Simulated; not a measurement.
# Pr6Al2Se4, PBE: a self-consistent calculation at fixed positions

Program: an electronic-structure code (development build), plane waves with its own PAW datasets. The cell is a known structure type with other elements put in, then strained and with its atoms displaced. It was generated, and needn't be a real material.

## Input

Lengths are in Å, energies in eV and positions fractional. Keys for the starting density, mixing and convergence are left out.

```yaml
crystal:
  lattice:
    - [0.005736, 0.005071, 6.812588]
    - [7.469439, 0.020013, 0.006393]
    - [3.751344, 7.450416, -3.397593]
  atoms:
    - { symbol: Pr, position: [0.217335, 0.538187, 0.975705] }
    - { symbol: Pr, position: [0.77157, 0.498372, 0.013821] }
    - { symbol: Al, position: [0.258759, 0.975907, 0.00076] }
    - { symbol: Al, position: [0.733931, 0.020149, 0.026485] }
    - { symbol: Se, position: [0.116914, 0.116903, 0.19518] }
    - { symbol: Se, position: [0.903131, 0.921328, 0.801994] }
    - { symbol: Se, position: [0.421427, 0.271166, 0.849224] }
    - { symbol: Se, position: [0.600821, 0.672331, 0.230087] }
    - { symbol: Pr, position: [0.271179, 0.996003, 0.627667] }
    - { symbol: Pr, position: [0.679155, 0.001942, 0.357621] }
    - { symbol: Pr, position: [0.225611, 0.589484, 0.413719] }
    - { symbol: Pr, position: [0.771445, 0.34225, 0.596536] }
kpoints:
  mp_grid: { grid: [3, 3, 3], shift: [0.0, 0.5, 0.0] }
magnetization:
  spin_polarized: false
scf:
  occupations: { method: fermi_dirac }
  lower_state_search: "off"
hamiltonian:
  pseudopotentials: { kind: paw }
  xc: pbe
basis:
  ecutwfc: 420
```

## Result

- Free energy: -64560.3095 eV per cell, -5380.0258 eV per atom (its zero depends on the PAW datasets)
- Energy extrapolated to zero smearing: -64558.7572 eV per cell
- Valence electrons: 148
- k-points at the start of the run: 14
- Spin: not polarised

Electrons near each atom are the smooth valence density's integral over a sphere (radii in Å: Pr 1.40, Al 1.40, Se 1.40). The spheres may overlap, only waves up to 11 Å⁻¹ are summed, and the values aren't ionic charges.

| Atom | Electrons |
|---|---|
| Pr 1 | 10.46 |
| Pr 2 | 10.44 |
| Al 3 | 2.00 |
| Al 4 | 2.03 |
| Se 5 | 14.95 |
| Se 6 | 15.06 |
| Se 7 | 15.08 |
| Se 8 | 15.01 |
| Pr 9 | 10.36 |
| Pr 10 | 10.38 |
| Pr 11 | 10.33 |
| Pr 12 | 10.41 |

Long-wave Fourier components of the smooth valence density, as its integral over the cell times exp(-iG·r), in electrons:

| h k l | d, Å | Re | Im |
|---|---|---|---|
| 0 0 1 | 7.443 | 13.7 | -2.36 |
| 0 1 1 | 6.690 | 3.62 | 3.82 |
| 0 1 0 | 6.662 | 4.58 | -5.02 |
| 1 0 0 | 6.198 | -1.42 | -0.44 |
| 1 0 -1 | 6.191 | -0.44 | -6.87 |
| 1 1 0 | 5.038 | 5.96 | -0.48 |
| 1 -1 -1 | 5.029 | -5.87 | -1.95 |
| 1 1 1 | 4.181 | -35.1 | 10.3 |
| 1 -1 -2 | 4.172 | -26.7 | -7.05 |
| 1 1 -1 | 4.163 | 22.7 | -2.60 |
| 1 -1 0 | 4.162 | 22.3 | -2.12 |
| 0 1 2 | 4.143 | -34.3 | -6.51 |
| 0 1 -1 | 4.123 | -22.2 | -9.36 |
| 1 0 1 | 4.014 | 4.32 | 2.26 |

This state isn't known to be the ground state.
